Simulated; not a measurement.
# S4Nb2Na2Au2Y2O4, PBE: a self-consistent calculation at fixed positions

Program: an electronic-structure code (development build), plane waves with its own PAW datasets. The cell is a stack of two films. It was generated, and needn't be a real material.

## Input

Lengths are in Å, energies in eV and positions fractional. Keys for the starting density, mixing and convergence are left out.

```yaml
crystal:
  lattice:
    - [3.44938, -0.007517, -0.035798]
    - [1.718178, 3.070113, -0.016628]
    - [-0.286721, 0.011754, 27.469276]
  atoms:
    - { symbol: S, position: [0.944251, 0.354204, 0.280757] }
    - { symbol: S, position: [0.244508, 0.722238, 0.037795] }
    - { symbol: S, position: [0.906897, 0.401224, 0.394279] }
    - { symbol: S, position: [0.187031, 0.745499, 0.140674] }
    - { symbol: Nb, position: [0.554243, 0.08973, 0.340737] }
    - { symbol: Nb, position: [0.635068, 0.035631, 0.08891] }
    - { symbol: Na, position: [0.56091, 0.125601, 0.206352] }
    - { symbol: Na, position: [0.593058, 0.12659, 0.457204] }
    - { symbol: Au, position: [0.084159, 0.493428, 0.554668] }
    - { symbol: Au, position: [0.314428, 0.929494, 0.790886] }
    - { symbol: "Y", position: [0.66155, 0.242112, 0.908565] }
    - { symbol: "Y", position: [0.696653, 0.164278, 0.680665] }
    - { symbol: O, position: [0.052853, 0.460349, 0.934584] }
    - { symbol: O, position: [0.366531, 0.890136, 0.709592] }
    - { symbol: O, position: [0.043498, 0.547511, 0.635061] }
    - { symbol: O, position: [0.351612, 0.855305, 0.867309] }
kpoints:
  mp_grid: { grid: [6, 6, 1], shift: [0.0, 0.0, 0.0] }
magnetization:
  spin_polarized: false
scf:
  occupations: { method: fermi_dirac }
  lower_state_search: "off"
hamiltonian:
  pseudopotentials: { kind: paw }
  xc: pbe
basis:
  ecutwfc: 420
```

## Result

- Free energy: -51963.9423 eV per cell, -3247.7464 eV per atom (its zero depends on the PAW datasets)
- Energy extrapolated to zero smearing: -51963.8451 eV per cell
- Valence electrons: 152
- k-points at the start of the run: 20
- Spin: not polarised

Electrons near each atom are the smooth valence density's integral over a sphere (radii in Å: S 1.32, Nb 1.40, Na 1.40, Au 1.40, Y 1.40, O 0.95). The spheres may overlap, only waves up to 11 Å⁻¹ are summed, and the values aren't ionic charges.

| Atom | Electrons |
|---|---|
| S 1 | 5.41 |
| S 2 | 5.46 |
| S 3 | 5.57 |
| S 4 | 5.70 |
| Nb 5 | 11.34 |
| Nb 6 | 11.64 |
| Na 7 | 8.41 |
| Na 8 | 8.40 |
| Au 9 | 17.57 |
| Au 10 | 17.66 |
| Y 11 | 9.45 |
| Y 12 | 9.23 |
| O 13 | 5.79 |
| O 14 | 5.77 |
| O 15 | 5.62 |
| O 16 | 5.65 |

Long-wave Fourier components of the smooth valence density, as its integral over the cell times exp(-iG·r), in electrons:

| h k l | d, Å | Re | Im |
|---|---|---|---|
| 0 0 1 | 27.465 | -2.89 | 13.4 |
| 0 0 2 | 13.732 | -6.34 | -0.08 |
| 0 0 3 | 9.155 | -4.53 | -2.52 |
| 0 0 4 | 6.866 | -13.3 | -10.8 |
| 0 0 5 | 5.493 | -11.0 | 10.5 |
| 0 0 6 | 4.577 | -10.7 | -7.01 |
| 0 0 7 | 3.924 | -17.3 | 4.91 |
| 0 0 8 | 3.433 | -30.6 | -6.49 |
| 0 1 0 | 3.074 | 16.9 | -11.9 |
| 0 1 1 | 3.055 | -0.18 | 7.22 |
| 0 1 -1 | 3.054 | 27.3 | 10.7 |
| 0 0 9 | 3.052 | 30.8 | -11.9 |
| 1 0 0 | 3.013 | -12.7 | -6.06 |
| 1 1 0 | 3.002 | -17.5 | 15.5 |

This state isn't known to be the ground state.
